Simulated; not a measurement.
# YB6, r2SCAN +U: a self-consistent calculation at fixed positions

Program: an electronic-structure code (development build), plane waves with its own PAW datasets. The cell is strained, with displaced atoms. It was generated, and needn't be a real material.

## Input

Lengths are in Å, energies in eV and positions fractional. Keys for the starting density, mixing and convergence are left out.

```yaml
crystal:
  lattice:
    - [3.97259, -0.063195, -0.01814]
    - [-0.063195, 4.010435, 0.006941]
    - [-0.01814, 0.006941, 4.080125]
  atoms:
    - { symbol: "Y", position: [0.027233, 0.982447, 0.003906] }
    - { symbol: B, position: [0.197739, 0.51912, 0.512479] }
    - { symbol: B, position: [0.546485, 0.205973, 0.466882] }
    - { symbol: B, position: [0.83205, 0.50091, 0.514102] }
    - { symbol: B, position: [0.47503, 0.807648, 0.522315] }
    - { symbol: B, position: [0.523553, 0.491546, 0.212703] }
    - { symbol: B, position: [0.473291, 0.510948, 0.807105] }
kpoints:
  mp_grid: { grid: [5, 5, 5], shift: [0.0, 0.0, 0.5] }
magnetization:
  spin_polarized: false
scf:
  occupations: { method: fermi_dirac }
  lower_state_search: "off"
hamiltonian:
  pseudopotentials: { kind: paw }
  xc: r2scan
  hubbard:
    projectors: all-electron-ortho-atomic
    sites: [{ species: "Y", l: d, u_eff: 6.76 }]
basis:
  ecutwfc: 500
```

## Result

- Free energy: -4796.4261 eV per cell, -685.2037 eV per atom (its zero depends on the PAW datasets)
- Energy extrapolated to zero smearing: -4796.4167 eV per cell
- Valence electrons: 29
- k-points at the start of the run: 63
- Spin: not polarised

Electrons near each atom are the smooth valence density's integral over a sphere (radii in Å: Y 1.40, B 1.15). The spheres may overlap, only waves up to 11 Å⁻¹ are summed, and the values aren't ionic charges.

| Atom | Electrons |
|---|---|
| Y 1 | 8.57 |
| B 2 | 4.11 |
| B 3 | 3.84 |
| B 4 | 3.89 |
| B 5 | 3.84 |
| B 6 | 3.83 |
| B 7 | 3.72 |

Eigenvalues of the Hubbard occupation matrices (for one spin):

- Y 1 4d: 0.10 0.11 0.11 0.14 0.15

Long-wave Fourier components of the smooth valence density, as its integral over the cell times exp(-iG·r), in electrons:

| h k l | d, Å | Re | Im |
|---|---|---|---|
| 0 0 1 | 4.080 | -0.14 | -0.04 |
| 0 1 0 | 4.009 | -0.12 | 1.00 |
| 1 0 0 | 3.971 | 0.36 | -1.10 |
| 1 -1 0 | 2.867 | 4.54 | -1.23 |
| 0 1 1 | 2.864 | 5.22 | 0.10 |
| 1 0 -1 | 2.858 | 4.86 | -1.07 |
| 0 1 -1 | 2.855 | 6.41 | 0.71 |
| 1 0 1 | 2.833 | 5.78 | -0.76 |
| 1 1 0 | 2.778 | 5.95 | -0.05 |
| 1 -1 -1 | 2.355 | 6.95 | -0.90 |
| 1 -1 1 | 2.336 | 5.31 | -1.25 |
| 1 1 -1 | 2.300 | 4.83 | -0.13 |
| 1 1 1 | 2.292 | 5.09 | -0.56 |
| 0 0 2 | 2.040 | 4.31 | -0.13 |

This state isn't known to be the ground state.
